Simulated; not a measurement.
# Al2Ag4O8, r2SCAN: a self-consistent calculation at fixed positions

Program: an electronic-structure code (development build), plane waves with its own PAW datasets. The cell is a known structure type with other elements put in, at an estimated volume. It was generated, and needn't be a real material.

## Input

Lengths are in Å, energies in eV and positions fractional. Keys for the starting density, mixing and convergence are left out.

```yaml
crystal:
  lattice:
    - [0.0, 4.300002, 4.300002]
    - [4.300002, 0.0, 4.300002]
    - [4.300002, 4.300002, 0.0]
  atoms:
    - { symbol: Al, position: [0.0, 0.0, 0.0] }
    - { symbol: Al, position: [0.25, 0.25, 0.25] }
    - { symbol: Ag, position: [0.625, 0.625, 0.625] }
    - { symbol: Ag, position: [0.125, 0.625, 0.625] }
    - { symbol: Ag, position: [0.625, 0.625, 0.125] }
    - { symbol: Ag, position: [0.625, 0.125, 0.625] }
    - { symbol: O, position: [0.376, 0.376, 0.376] }
    - { symbol: O, position: [0.378, 0.874, 0.874] }
    - { symbol: O, position: [0.376, 0.376, 0.872] }
    - { symbol: O, position: [0.874, 0.378, 0.874] }
    - { symbol: O, position: [0.872, 0.376, 0.376] }
    - { symbol: O, position: [0.874, 0.874, 0.874] }
    - { symbol: O, position: [0.376, 0.872, 0.376] }
    - { symbol: O, position: [0.874, 0.874, 0.378] }
kpoints:
  mp_grid: { grid: [4, 4, 4], shift: [0.0, 0.0, 0.0] }
magnetization:
  spin_polarized: false
scf:
  occupations: { method: fermi_dirac, width: 0.0211 }
  lower_state_search: "off"
hamiltonian:
  pseudopotentials: { kind: paw }
  xc: r2scan
basis:
  ecutwfc: 500
```

## Result

- Free energy: -36036.1647 eV per cell, -2574.0118 eV per atom (its zero depends on the PAW datasets)
- Energy extrapolated to zero smearing: -36036.1559 eV per cell
- Valence electrons: 130
- k-points at the start of the run: 8
- Spin: not polarised

Electrons near each atom are the smooth valence density's integral over a sphere (radii in Å: Al 1.40, Ag 1.40, O 0.95). The spheres may overlap, only waves up to 11 Å⁻¹ are summed, and the values aren't ionic charges.

| Atom | Electrons |
|---|---|
| Al 1 | 3.18 |
| Al 2 | 3.18 |
| Ag 3 | 18.34 |
| Ag 4 | 18.34 |
| Ag 5 | 18.34 |
| Ag 6 | 18.34 |
| O 7 | 5.70 |
| O 8 | 5.70 |
| O 9 | 5.70 |
| O 10 | 5.70 |
| O 11 | 5.70 |
| O 12 | 5.70 |
| O 13 | 5.70 |
| O 14 | 5.70 |

Long-wave Fourier components of the smooth valence density, as its integral over the cell times exp(-iG·r), in electrons:

| h k l | d, Å | Re | Im |
|---|---|---|---|
| 0 0 1 | 4.965 | -21.5 | 21.5 |
| 0 1 0 | 4.965 | -21.5 | 21.5 |
| 1 0 0 | 4.965 | -21.5 | 21.5 |
| 1 1 1 | 4.965 | -21.5 | -21.5 |
| 0 1 -1 | 3.041 | 0.83 | 0.00 |
| 1 0 -1 | 3.041 | 0.83 | 0.00 |
| 1 1 2 | 3.041 | 0.83 | 0.00 |
| 1 2 1 | 3.041 | 0.83 | 0.00 |
| 1 -1 0 | 3.041 | 0.83 | 0.00 |
| 2 1 1 | 3.041 | 0.83 | 0.00 |
| 1 1 -1 | 2.593 | 16.0 | -16.0 |
| 1 2 0 | 2.593 | 16.0 | 16.0 |
| 2 1 0 | 2.593 | 16.0 | 16.0 |
| 2 2 1 | 2.593 | 16.0 | -16.0 |

This state isn't known to be the ground state.
